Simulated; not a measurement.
# Cu4Pb2O4, PBE +U: a self-consistent calculation at fixed positions

Program: an electronic-structure code (development build), plane waves with its own PAW datasets. The cell matches entry 1535315 of the Crystallography Open Database, at 0.978 times its volume per atom.

## Input

Lengths are in Å, energies in eV and positions fractional. Keys for the starting density, mixing and convergence are left out.

```yaml
crystal:
  lattice:
    - [4.08102554, 4.11422963, 0.0]
    - [4.08102554, -4.11422963, 0.0]
    - [4.04295748, 0.0, -4.39344176]
  atoms:
    - { symbol: Cu, position: [0.0, 0.0, 0.0], spin: 1.0 }
    - { symbol: Cu, position: [0.0, 0.0, 0.5], spin: 1.0 }
    - { symbol: Pb, position: [0.3725, 0.6275, 0.75] }
    - { symbol: Pb, position: [0.6275, 0.3725, 0.25] }
    - { symbol: O, position: [0.3541, 0.9875, 0.7899] }
    - { symbol: O, position: [0.0125, 0.6459, 0.7101] }
    - { symbol: O, position: [0.6459, 0.0125, 0.2101] }
    - { symbol: O, position: [0.9875, 0.3541, 0.2899] }
    - { symbol: Cu, position: [0.5, 0.0, 0.0], spin: 1.0 }
    - { symbol: Cu, position: [0.0, 0.5, 0.5], spin: 1.0 }
kpoints:
  mp_grid: { grid: [4, 4, 4], shift: [0.0, 0.0, 0.5] }
magnetization:
  spin_polarized: true
scf:
  occupations: { method: fermi_dirac }
  lower_state_search: "off"
hamiltonian:
  pseudopotentials: { kind: paw }
  xc: pbe
  hubbard:
    projectors: all-electron-ortho-atomic
    sites: [{ species: Cu, l: d, u_eff: 3.6 }]
basis:
  ecutwfc: 420
```

## Result

- Free energy: -52577.9673 eV per cell, -5257.7967 eV per atom (its zero depends on the PAW datasets)
- Energy extrapolated to zero smearing: -52577.9672 eV per cell
- Valence electrons: 128
- k-points at the start of the run: 20
- Spin: collinear, with every site's spin moment under 0.01 μB

Electrons near each atom are the smooth valence density's integral over a sphere (radii in Å: Cu 1.40, Pb 1.40, O 0.95). The spheres may overlap, only waves up to 11 Å⁻¹ are summed, and the values aren't ionic charges.

| Atom | Electrons |
|---|---|
| Cu 1 | 19.01 |
| Cu 2 | 19.01 |
| Pb 3 | 11.99 |
| Pb 4 | 11.99 |
| O 5 | 5.71 |
| O 6 | 5.71 |
| O 7 | 5.71 |
| O 8 | 5.71 |
| Cu 9 | 19.05 |
| Cu 10 | 19.05 |

Long-wave Fourier components of the smooth valence density, as the integral over the cell of the density times exp(-iG·r), in electrons:

| h k l | d, Å | Re | Im |
|---|---|---|---|
| 0 1 0 | 4.851 | 23.3 | 0.00 |
| 1 0 0 | 4.851 | 23.3 | 0.00 |
| 0 1 1 | 4.824 | 13.9 | 0.00 |
| 1 0 1 | 4.824 | -13.9 | 0.00 |
| 1 -1 0 | 4.114 | -14.3 | 0.00 |
| 1 -1 -1 | 3.003 | 2.11 | 0.00 |
| 1 -1 1 | 3.003 | -2.11 | 0.00 |
| 1 1 0 | 3.003 | 5.28 | 0.00 |
| 1 1 2 | 2.977 | 0.64 | 0.00 |
| 0 2 1 | 2.897 | 23.9 | 0.00 |
| 2 0 1 | 2.897 | -23.9 | 0.00 |
| 0 1 -1 | 2.620 | 46.4 | 0.00 |
| 1 0 -1 | 2.620 | -46.4 | 0.00 |
| 0 1 2 | 2.608 | 36.1 | 0.00 |

This state isn't known to be the ground state.
